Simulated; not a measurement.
# CoCd2Na3O6, PBE: a self-consistent calculation at fixed positions

Program: an electronic-structure code (development build), plane waves with its own PAW datasets. The cell is a known structure type with other elements put in, at an estimated volume. It was generated, and needn't be a real material.

## Input

Lengths are in Å, energies in eV and positions fractional. Keys for the starting density, mixing and convergence are left out.

```yaml
crystal:
  lattice:
    - [2.824958, 4.880198, 0.0]
    - [2.824958, -4.880198, 0.0]
    - [1.936605, 0.0, -5.335255]
  atoms:
    - { symbol: Co, position: [0.0, 0.0, 0.0] }
    - { symbol: Cd, position: [0.66744, 0.33256, 0.0] }
    - { symbol: Cd, position: [0.33256, 0.66744, 0.0] }
    - { symbol: Na, position: [0.5, 0.5, 0.5] }
    - { symbol: Na, position: [0.8322, 0.1678, 0.5] }
    - { symbol: Na, position: [0.1678, 0.8322, 0.5] }
    - { symbol: O, position: [0.6362, 0.9292, 0.2153] }
    - { symbol: O, position: [0.0708, 0.3638, 0.7847] }
    - { symbol: O, position: [0.3638, 0.0708, 0.7847] }
    - { symbol: O, position: [0.9292, 0.6362, 0.2153] }
    - { symbol: O, position: [0.7788, 0.7788, 0.7946] }
    - { symbol: O, position: [0.2212, 0.2212, 0.2054] }
kpoints:
  mp_grid: { grid: [4, 4, 4], shift: [0.0, 0.0, 0.5] }
magnetization:
  spin_polarized: false
scf:
  occupations: { method: cold, width: 0.1053 }
  lower_state_search: "off"
hamiltonian:
  pseudopotentials: { kind: paw }
  xc: pbe
basis:
  ecutwfc: 420
```

## Result

- Free energy: -29497.2413 eV per cell, -2458.1034 eV per atom (its zero depends on the PAW datasets)
- Energy extrapolated to zero smearing: -29497.2390 eV per cell
- Valence electrons: 120
- k-points at the start of the run: 20
- Spin: not polarised

Electrons near each atom are the smooth valence density's integral over a sphere (radii in Å: Co 1.39, Cd 1.40, Na 1.40, O 0.95). The spheres may overlap, only waves up to 11 Å⁻¹ are summed, and the values aren't ionic charges.

| Atom | Electrons |
|---|---|
| Co 1 | 17.08 |
| Cd 2 | 18.79 |
| Cd 3 | 18.79 |
| Na 4 | 8.45 |
| Na 5 | 8.43 |
| Na 6 | 8.43 |
| O 7 | 5.57 |
| O 8 | 5.57 |
| O 9 | 5.57 |
| O 10 | 5.57 |
| O 11 | 5.56 |
| O 12 | 5.56 |

Long-wave Fourier components of the smooth valence density, as its integral over the cell times exp(-iG·r), in electrons:

| h k l | d, Å | Re | Im |
|---|---|---|---|
| 0 0 1 | 5.335 | 33.7 | 0.00 |
| 1 -1 0 | 4.880 | 2.58 | 0.00 |
| 0 1 0 | 4.665 | 2.68 | 0.00 |
| 1 0 0 | 4.665 | 2.68 | 0.00 |
| 0 1 1 | 4.189 | 1.71 | 0.00 |
| 1 0 1 | 4.189 | 1.71 | 0.00 |
| 1 -1 -1 | 3.601 | -0.09 | 0.00 |
| 1 -1 1 | 3.601 | -0.09 | 0.00 |
| 0 1 -1 | 3.084 | -2.08 | 0.00 |
| 1 0 -1 | 3.084 | -2.08 | 0.00 |
| 1 1 1 | 2.787 | 16.2 | 0.00 |
| 1 -2 0 | 2.774 | 16.3 | 0.00 |
| 2 -1 0 | 2.774 | 16.3 | 0.00 |
| 0 1 2 | 2.689 | -4.11 | 0.00 |

This state isn't known to be the ground state.
